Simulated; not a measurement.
# NaTiO2, r2SCANh: a self-consistent calculation at fixed positions

Program: an electronic-structure code (development build), plane waves with its own PAW datasets. The cell is a known structure type with other elements put in, at an estimated volume. It was generated, and needn't be a real material.

## Input

Lengths are in Å, energies in eV and positions fractional. Keys for the starting density, mixing and convergence are left out.

```yaml
crystal:
  lattice:
    - [1.425235, 2.468579, 0.0]
    - [-1.425235, 2.468579, 0.0]
    - [0.0, -1.645719, 5.260976]
  atoms:
    - { symbol: Na, position: [0.0, 0.0, 0.0] }
    - { symbol: Ti, position: [0.5, 0.5, 0.5], spin: 1.0 }
    - { symbol: O, position: [0.228, 0.228, 0.684] }
    - { symbol: O, position: [0.772, 0.772, 0.316] }
kpoints:
  mp_grid: { grid: [5, 5, 2], shift: [0, 0, 0] }
magnetization:
  spin_polarized: true
scf:
  occupations: { method: fermi_dirac }
hamiltonian:
  pseudopotentials: { kind: paw }
  xc: r2scanh
basis:
  ecutwfc: 500
```

## Result

The hybrid ran on the mesh above. Its free energy and density were then corrected to a 7×7×4 mesh, by adding the change that an r2SCAN run showed between the two meshes.

- Free energy: -5133.5712 eV per cell, -1283.3928 eV per atom (its zero depends on the PAW datasets)
- Valence electrons: 33
- k-points at the start of the run: 18
- Spin: collinear
- Total spin moment of the cell: about 1.1 μB

Electrons near each atom are the smooth valence density's integral over a sphere (radii in Å: Na 1.40, Ti 1.40, O 0.95). The spheres may overlap, only waves up to 11 Å⁻¹ are summed, and the values aren't ionic charges. The spin moments are the program's own, from other spheres that don't overlap.

| Atom | Electrons | Spin moment, μB |
|---|---|---|
| Na 1 | 8.63 | 0.00 |
| Ti 2 | 12.83 | 0.60 |
| O 3 | 5.96 | 0.01 |
| O 4 | 5.96 | 0.01 |

Long-wave Fourier components of the smooth valence density, as its integral over the cell times exp(-iG·r), in electrons:

| h k l | d, Å | Re | Im |
|---|---|---|---|
| 0 0 1 | 5.261 | -6.45 | 0.00 |
| 0 0 2 | 2.631 | 7.07 | 0.00 |
| 1 1 -1 | 2.439 | 1.00 | 0.00 |
| 0 1 0 | 2.439 | 1.00 | 0.00 |
| 1 0 0 | 2.439 | 1.00 | 0.00 |
| 0 1 -1 | 2.356 | 4.61 | 0.00 |
| 1 1 0 | 2.356 | 4.61 | 0.00 |
| 1 0 -1 | 2.356 | 4.61 | 0.00 |
| 1 1 -2 | 2.093 | 16.3 | 0.00 |
| 0 1 1 | 2.093 | 16.3 | 0.00 |
| 1 0 1 | 2.093 | 16.3 | 0.00 |
| 0 1 -2 | 1.945 | 4.35 | 0.00 |
| 1 1 1 | 1.945 | 4.35 | 0.00 |
| 1 0 -2 | 1.945 | 4.35 | 0.00 |

This state isn't known to be the ground state. A hybrid can settle in a wrong state on a partly filled d or f shell, so these values are doubtful.
